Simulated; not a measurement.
# Cu2La2Sb4, r2SCAN with spin-orbit coupling: a self-consistent calculation at fixed positions

Program: an electronic-structure code (development build), plane waves with its own PAW datasets. The cell is a known structure type with other elements put in, at an estimated volume. It was generated, and needn't be a real material.

## Input

Lengths are in Å, energies in eV and positions fractional. Keys for the starting density, mixing and convergence are left out.

```yaml
crystal:
  lattice:
    - [4.273771, 0.0, 0.0]
    - [0.0, 4.273771, 0.0]
    - [0.0, 0.0, 10.576089]
  atoms:
    - { symbol: Cu, position: [0.75, 0.25, 0.0] }
    - { symbol: Cu, position: [0.25, 0.75, 0.0] }
    - { symbol: La, position: [0.25, 0.25, 0.7651] }
    - { symbol: La, position: [0.75, 0.75, 0.2349] }
    - { symbol: Sb, position: [0.25, 0.25, 0.322] }
    - { symbol: Sb, position: [0.75, 0.75, 0.678] }
    - { symbol: Sb, position: [0.75, 0.25, 0.5] }
    - { symbol: Sb, position: [0.25, 0.75, 0.5] }
kpoints:
  mp_grid: { grid: [4, 4, 2], shift: [0.5, 0.5, 0.5] }
magnetization:
  noncollinear: true
  spin_orbit: true
scf:
  occupations: { method: fermi_dirac, width: 0.0186 }
hamiltonian:
  pseudopotentials: { kind: paw_fr }
  xc: r2scan
basis:
  ecutwfc: 500
```

## Result

- Free energy: -51710.7431 eV per cell, -6463.8429 eV per atom (its zero depends on the PAW datasets)
- Energy extrapolated to zero smearing: -51710.7398 eV per cell
- Valence electrons: 120
- k-points at the start of the run: 3
- Spin: spinor wavefunctions, with every site's spin moment under 0.01 μB

Electrons near each atom are the smooth valence density's integral over a sphere (radii in Å: Cu 1.40, La 1.40, Sb 1.40). The spheres may overlap, only waves up to 11 Å⁻¹ are summed, and the values aren't ionic charges.

| Atom | Electrons |
|---|---|
| Cu 1 | 18.17 |
| Cu 2 | 18.17 |
| La 3 | 8.29 |
| La 4 | 8.29 |
| Sb 5 | 13.40 |
| Sb 6 | 13.40 |
| Sb 7 | 13.34 |
| Sb 8 | 13.34 |

Long-wave Fourier components of the smooth valence density, as its integral over the cell times exp(-iG·r), in electrons:

| h k l | d, Å | Re | Im |
|---|---|---|---|
| 0 0 1 | 10.576 | -1.88 | 0.00 |
| 0 0 2 | 5.288 | 28.9 | 0.00 |
| 0 1 1 | 3.962 | -7.88 | 0.00 |
| 0 1 -1 | 3.962 | 7.88 | 0.00 |
| 1 0 1 | 3.962 | -7.88 | 0.00 |
| 1 0 -1 | 3.962 | 7.88 | 0.00 |
| 0 0 3 | 3.525 | 28.1 | 0.00 |
| 0 1 2 | 3.324 | 16.8 | 0.00 |
| 0 1 -2 | 3.324 | -16.8 | 0.00 |
| 1 0 2 | 3.324 | 16.8 | 0.00 |
| 1 0 -2 | 3.324 | -16.8 | 0.00 |
| 1 1 0 | 3.022 | 21.2 | 0.00 |
| 1 -1 0 | 3.022 | -21.2 | 0.00 |
| 1 1 1 | 2.906 | 18.3 | 0.00 |

This state isn't known to be the ground state.
